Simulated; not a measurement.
# CsTa3O10Ca2, a composed functional: a self-consistent calculation at fixed positions

Program: an electronic-structure code (development build), plane waves with its own PAW datasets. The cell matches entry 1522043 of the Crystallography Open Database, at 1.000 times its volume per atom.

## Input

Lengths are in Å, energies in eV and positions fractional. Keys for the starting density, mixing and convergence are left out.

```yaml
crystal:
  lattice:
    - [3.8659, 0.0, 0.0]
    - [0.0, 3.8659, 0.0]
    - [0.0, 0.0, 15.2538]
  atoms:
    - { symbol: Cs, position: [0.5, 0.5, 0.5] }
    - { symbol: Ta, position: [0.0, 0.0, 0.0] }
    - { symbol: Ta, position: [0.0, 0.0, 0.2788] }
    - { symbol: Ta, position: [0.0, 0.0, 0.7212] }
    - { symbol: O, position: [0.0, 0.5, 0.255] }
    - { symbol: O, position: [0.5, 0.0, 0.255] }
    - { symbol: O, position: [0.0, 0.5, 0.745] }
    - { symbol: O, position: [0.5, 0.0, 0.745] }
    - { symbol: O, position: [0.0, 0.0, 0.125] }
    - { symbol: O, position: [0.0, 0.0, 0.875] }
    - { symbol: O, position: [0.0, 0.0, 0.391] }
    - { symbol: O, position: [0.0, 0.0, 0.609] }
    - { symbol: Ca, position: [0.5, 0.5, 0.146] }
    - { symbol: Ca, position: [0.5, 0.5, 0.854] }
    - { symbol: O, position: [0.0, 0.5, 0.0] }
    - { symbol: O, position: [0.5, 0.0, 0.0] }
kpoints:
  mp_grid: { grid: [5, 5, 2], shift: [0.5, 0.5, 0.0] }
magnetization:
  spin_polarized: false
scf:
  occupations: { method: fermi_dirac }
  lower_state_search: "off"
hamiltonian:
  pseudopotentials: { kind: paw }
  xc: { exchange: r2scan, correlation: pbe }
basis:
  ecutwfc: 500
```

## Result

- Free energy: -44866.1225 eV per cell, -2804.1327 eV per atom (its zero depends on the PAW datasets)
- Energy extrapolated to zero smearing: -44866.1225 eV per cell
- Valence electrons: 128
- k-points at the start of the run: 12
- Spin: not polarised

Electrons near each atom are the smooth valence density's integral over a sphere (radii in Å: Cs 1.40, Ta 1.40, O 0.95, Ca 1.40). The spheres may overlap, only waves up to 11 Å⁻¹ are summed, and the values aren't ionic charges.

| Atom | Electrons |
|---|---|
| Cs 1 | 6.70 |
| Ta 2 | 12.44 |
| Ta 3 | 12.42 |
| Ta 4 | 12.42 |
| O 5 | 5.89 |
| O 6 | 5.89 |
| O 7 | 5.89 |
| O 8 | 5.89 |
| O 9 | 5.82 |
| O 10 | 5.82 |
| O 11 | 5.87 |
| O 12 | 5.87 |
| Ca 13 | 8.33 |
| Ca 14 | 8.33 |
| O 15 | 5.91 |
| O 16 | 5.91 |

Long-wave Fourier components of the smooth valence density, as its integral over the cell times exp(-iG·r), in electrons:

| h k l | d, Å | Re | Im |
|---|---|---|---|
| 0 0 1 | 15.254 | 21.6 | 0.00 |
| 0 0 2 | 7.627 | -16.3 | 0.00 |
| 0 0 3 | 5.085 | 10.0 | 0.00 |
| 0 1 0 | 3.866 | 27.4 | 0.00 |
| 1 0 0 | 3.866 | 27.4 | 0.00 |
| 0 0 4 | 3.813 | 23.9 | 0.00 |
| 0 1 1 | 3.747 | 0.75 | 0.00 |
| 0 1 -1 | 3.747 | 0.75 | 0.00 |
| 1 0 1 | 3.747 | 0.75 | 0.00 |
| 1 0 -1 | 3.747 | 0.75 | 0.00 |
| 0 1 2 | 3.448 | -4.98 | 0.00 |
| 0 1 -2 | 3.448 | -4.98 | 0.00 |
| 1 0 2 | 3.448 | -4.98 | 0.00 |
| 1 0 -2 | 3.448 | -4.98 | 0.00 |

This state isn't known to be the ground state.
